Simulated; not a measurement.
# Hf10Ga6, a composed functional: a self-consistent calculation at fixed positions

Program: an electronic-structure code (development build), plane waves with its own PAW datasets. The cell is strained, with displaced atoms. It was generated, and needn't be a real material.

## Input

Lengths are in Å, energies in eV and positions fractional. Keys for the starting density, mixing and convergence are left out.

```yaml
crystal:
  lattice:
    - [4.08494, 7.069101, -0.216727]
    - [-3.968601, 7.001932, -0.131813]
    - [-0.060545, -0.143479, 5.684623]
  atoms:
    - { symbol: Hf, position: [0.330596, 0.333212, 0.996356] }
    - { symbol: Hf, position: [0.658049, 0.655918, 0.476744] }
    - { symbol: Hf, position: [0.673656, 0.666079, 0.997173] }
    - { symbol: Hf, position: [0.345612, 0.319689, 0.500209] }
    - { symbol: Ga, position: [0.600161, 0.385184, 0.232713] }
    - { symbol: Ga, position: [0.611632, 0.008411, 0.761955] }
    - { symbol: Ga, position: [0.996083, 0.60832, 0.248237] }
    - { symbol: Ga, position: [0.387517, 0.60269, 0.736612] }
    - { symbol: Ga, position: [0.390663, 0.999517, 0.249768] }
    - { symbol: Ga, position: [0.982029, 0.412223, 0.759735] }
    - { symbol: Hf, position: [0.241085, 0.740362, 0.254954] }
    - { symbol: Hf, position: [0.255788, 0.000909, 0.739598] }
    - { symbol: Hf, position: [0.004903, 0.255967, 0.23612] }
    - { symbol: Hf, position: [0.750945, 0.253586, 0.756948] }
    - { symbol: Hf, position: [0.731564, 0.998187, 0.265997] }
    - { symbol: Hf, position: [0.995889, 0.740065, 0.762825] }
kpoints:
  mp_grid: { grid: [3, 3, 3], shift: [0.5, 0.5, 0.5] }
magnetization:
  spin_polarized: false
scf:
  occupations: { method: fermi_dirac, width: 0.0378 }
  lower_state_search: "off"
hamiltonian:
  pseudopotentials: { kind: paw }
  xc: { exchange: r2scan, correlation: pbesol }
basis:
  ecutwfc: 500
```

## Result

- Free energy: -180228.9938 eV per cell, -11264.3121 eV per atom (its zero depends on the PAW datasets)
- Energy extrapolated to zero smearing: -180228.9694 eV per cell
- Valence electrons: 338
- k-points at the start of the run: 14
- Spin: not polarised

Electrons near each atom are the smooth valence density's integral over a sphere (radii in Å: Hf 1.40, Ga 1.40). The spheres may overlap, only waves up to 11 Å⁻¹ are summed, and the values aren't ionic charges.

| Atom | Electrons |
|---|---|
| Hf 1 | 24.03 |
| Hf 2 | 24.01 |
| Hf 3 | 24.04 |
| Hf 4 | 24.04 |
| Ga 5 | 12.43 |
| Ga 6 | 12.42 |
| Ga 7 | 12.45 |
| Ga 8 | 12.38 |
| Ga 9 | 12.44 |
| Ga 10 | 12.46 |
| Hf 11 | 23.76 |
| Hf 12 | 23.71 |
| Hf 13 | 23.76 |
| Hf 14 | 23.78 |
| Hf 15 | 23.81 |
| Hf 16 | 23.81 |

Long-wave Fourier components of the smooth valence density, as its integral over the cell times exp(-iG·r), in electrons:

| h k l | d, Å | Re | Im |
|---|---|---|---|
| 1 0 0 | 7.035 | -17.0 | 1.44 |
| 1 1 0 | 7.028 | -19.8 | 3.14 |
| 0 1 0 | 6.939 | -18.2 | -1.83 |
| 0 0 1 | 5.678 | 2.59 | -2.35 |
| 1 1 -1 | 4.528 | -3.32 | -2.30 |
| 1 0 -1 | 4.514 | 7.36 | 0.49 |
| 0 1 -1 | 4.409 | -6.90 | -1.87 |
| 0 1 1 | 4.380 | -1.59 | -1.43 |
| 1 0 1 | 4.329 | 6.85 | 5.32 |
| 1 1 1 | 4.313 | -4.57 | 3.40 |
| 2 1 0 | 4.078 | 11.8 | -5.16 |
| 1 -1 0 | 4.026 | 7.54 | -7.23 |
| 1 2 0 | 4.022 | 7.10 | 2.73 |
| 2 0 0 | 3.517 | -45.6 | -1.15 |

This state isn't known to be the ground state.
